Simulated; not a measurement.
# W2Mg2, a composed functional +U: a self-consistent calculation at fixed positions

Program: an electronic-structure code (development build), plane waves with its own PAW datasets. The cell matches entry 9015083 of the Crystallography Open Database, at 1.001 times its volume per atom.

## Input

Lengths are in Å, energies in eV and positions fractional. Keys for the starting density, mixing and convergence are left out.

```yaml
crystal:
  lattice:
    - [4.681747, 0.0, 0.0]
    - [0.0, 5.662113, 0.0]
    - [0.028351, 0.0, 4.921757]
  atoms:
    - { symbol: W, position: [0.0, 0.182, 0.25] }
    - { symbol: W, position: [0.0, 0.818, 0.75] }
    - { symbol: Mg, position: [0.5, 0.68, 0.25] }
    - { symbol: Mg, position: [0.5, 0.32, 0.75] }
kpoints:
  mp_grid: { grid: [4, 3, 4], shift: [0.5, 0.5, 0.5] }
magnetization:
  spin_polarized: false
scf:
  occupations: { method: fermi_dirac }
  lower_state_search: "off"
hamiltonian:
  pseudopotentials: { kind: paw }
  xc: { exchange: r2scan, correlation: pbe }
  hubbard:
    projectors: all-electron-ortho-atomic
    sites: [{ species: W, l: d, u: 3.14, j: 0.75 }]
basis:
  ecutwfc: 500
```

## Result

- Free energy: -24626.6564 eV per cell, -6156.6641 eV per atom (its zero depends on the PAW datasets)
- Energy extrapolated to zero smearing: -24626.6153 eV per cell
- Valence electrons: 48
- k-points at the start of the run: 16
- Spin: not polarised

Electrons near each atom are the smooth valence density's integral over a sphere (radii in Å: W 1.40, Mg 1.40). The spheres may overlap, only waves up to 11 Å⁻¹ are summed, and the values aren't ionic charges.

| Atom | Electrons |
|---|---|
| W 1 | 11.77 |
| W 2 | 11.77 |
| Mg 3 | 8.60 |
| Mg 4 | 8.60 |

Eigenvalues of the Hubbard occupation matrices (for one spin):

- W 1 5d: 0.08 0.15 0.65 0.76 0.84
- W 2 5d: 0.08 0.15 0.65 0.76 0.84

Long-wave Fourier components of the smooth valence density, as its integral over the cell times exp(-iG·r), in electrons:

| h k l | d, Å | Re | Im |
|---|---|---|---|
| 0 1 0 | 5.662 | 2.07 | 0.00 |
| 1 0 0 | 4.682 | 4.36 | 0.00 |
| 0 1 1 | 3.715 | -2.29 | 0.00 |
| 0 1 -1 | 3.715 | 2.29 | 0.00 |
| 1 1 0 | 3.608 | 13.8 | 0.00 |
| 1 -1 0 | 3.608 | 13.8 | 0.00 |
| 1 1 1 | 2.916 | -25.1 | 0.00 |
| 1 -1 1 | 2.916 | 25.1 | 0.00 |
| 1 1 -1 | 2.904 | 25.1 | 0.00 |
| 1 -1 -1 | 2.904 | -25.1 | 0.00 |
| 0 2 0 | 2.831 | -17.2 | 0.00 |
| 0 0 2 | 2.461 | -24.0 | 0.00 |
| 0 2 1 | 2.454 | -18.2 | 0.00 |
| 0 2 -1 | 2.454 | 18.2 | 0.00 |

A later search on this cell and these settings reached a lower state, so the state above isn't the ground state.
